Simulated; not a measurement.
# Sc2O2Br6Ge4, PBE: a self-consistent calculation at fixed positions

Program: an electronic-structure code (development build), plane waves with its own PAW datasets. The cell is a stack of two films. It was generated, and needn't be a real material.

## Input

Lengths are in Å, energies in eV and positions fractional. Keys for the starting density, mixing and convergence are left out.

```yaml
crystal:
  lattice:
    - [6.999164, -0.115749, -0.051187]
    - [-0.071464, 4.235021, -0.054619]
    - [-0.093447, -0.161501, 12.707142]
  atoms:
    - { symbol: Sc, position: [0.187846, 0.69034, 0.065745] }
    - { symbol: Sc, position: [0.867706, 0.171157, 0.22429] }
    - { symbol: O, position: [0.012796, 0.65763, 0.228101] }
    - { symbol: O, position: [0.993932, 0.172406, 0.097648] }
    - { symbol: Br, position: [0.651376, 0.711739, 0.086508] }
    - { symbol: Br, position: [0.377318, 0.142184, 0.231016] }
    - { symbol: Ge, position: [0.49639, 0.276744, 0.603744] }
    - { symbol: Ge, position: [0.716126, 0.287483, 0.904064] }
    - { symbol: Ge, position: [0.880505, 0.797805, 0.346857] }
    - { symbol: Ge, position: [0.082162, 0.79052, 0.685714] }
    - { symbol: Br, position: [0.910451, 0.32162, 0.535459] }
    - { symbol: Br, position: [0.150437, 0.295831, 0.845014] }
    - { symbol: Br, position: [0.469434, 0.760105, 0.426825] }
    - { symbol: Br, position: [0.692892, 0.841089, 0.751578] }
kpoints:
  mp_grid: { grid: [3, 4, 2], shift: [0.5, 0.0, 0.5] }
magnetization:
  spin_polarized: false
scf:
  occupations: { method: fermi_dirac }
  lower_state_search: "off"
hamiltonian:
  pseudopotentials: { kind: paw }
  xc: pbe
basis:
  ecutwfc: 420
```

## Result

- Free energy: -39287.7943 eV per cell, -2806.2710 eV per atom (its zero depends on the PAW datasets)
- Energy extrapolated to zero smearing: -39287.6479 eV per cell
- Valence electrons: 132
- k-points at the start of the run: 12
- Spin: not polarised

Electrons near each atom are the smooth valence density's integral over a sphere (radii in Å: Sc 1.40, O 0.95, Br 1.40, Ge 1.40). The spheres may overlap, only waves up to 11 Å⁻¹ are summed, and the values aren't ionic charges.

| Atom | Electrons |
|---|---|
| Sc 1 | 9.06 |
| Sc 2 | 10.08 |
| O 3 | 5.62 |
| O 4 | 5.61 |
| Br 5 | 6.03 |
| Br 6 | 6.01 |
| Ge 7 | 12.25 |
| Ge 8 | 12.32 |
| Ge 9 | 13.12 |
| Ge 10 | 12.33 |
| Br 11 | 5.96 |
| Br 12 | 5.98 |
| Br 13 | 5.95 |
| Br 14 | 6.04 |

Long-wave Fourier components of the smooth valence density, as its integral over the cell times exp(-iG·r), in electrons:

| h k l | d, Å | Re | Im |
|---|---|---|---|
| 0 0 1 | 12.703 | 2.00 | -6.09 |
| 1 0 0 | 6.996 | 19.4 | 16.1 |
| 0 0 2 | 6.351 | -13.5 | -13.2 |
| 1 0 -1 | 6.168 | 2.04 | 13.2 |
| 1 0 1 | 6.088 | 11.4 | -12.6 |
| 1 0 -2 | 4.739 | 1.02 | -0.48 |
| 1 0 2 | 4.667 | -34.6 | -1.98 |
| 0 0 3 | 4.234 | 7.36 | 8.31 |
| 0 1 0 | 4.232 | 3.47 | 0.32 |
| 0 1 -1 | 4.047 | -14.2 | -2.25 |
| 0 1 1 | 3.984 | 7.04 | -12.7 |
| 1 -1 0 | 3.676 | -6.98 | -13.3 |
| 1 0 -3 | 3.647 | 17.3 | 5.94 |
| 1 0 3 | 3.598 | -7.10 | -10.9 |

This state isn't known to be the ground state.
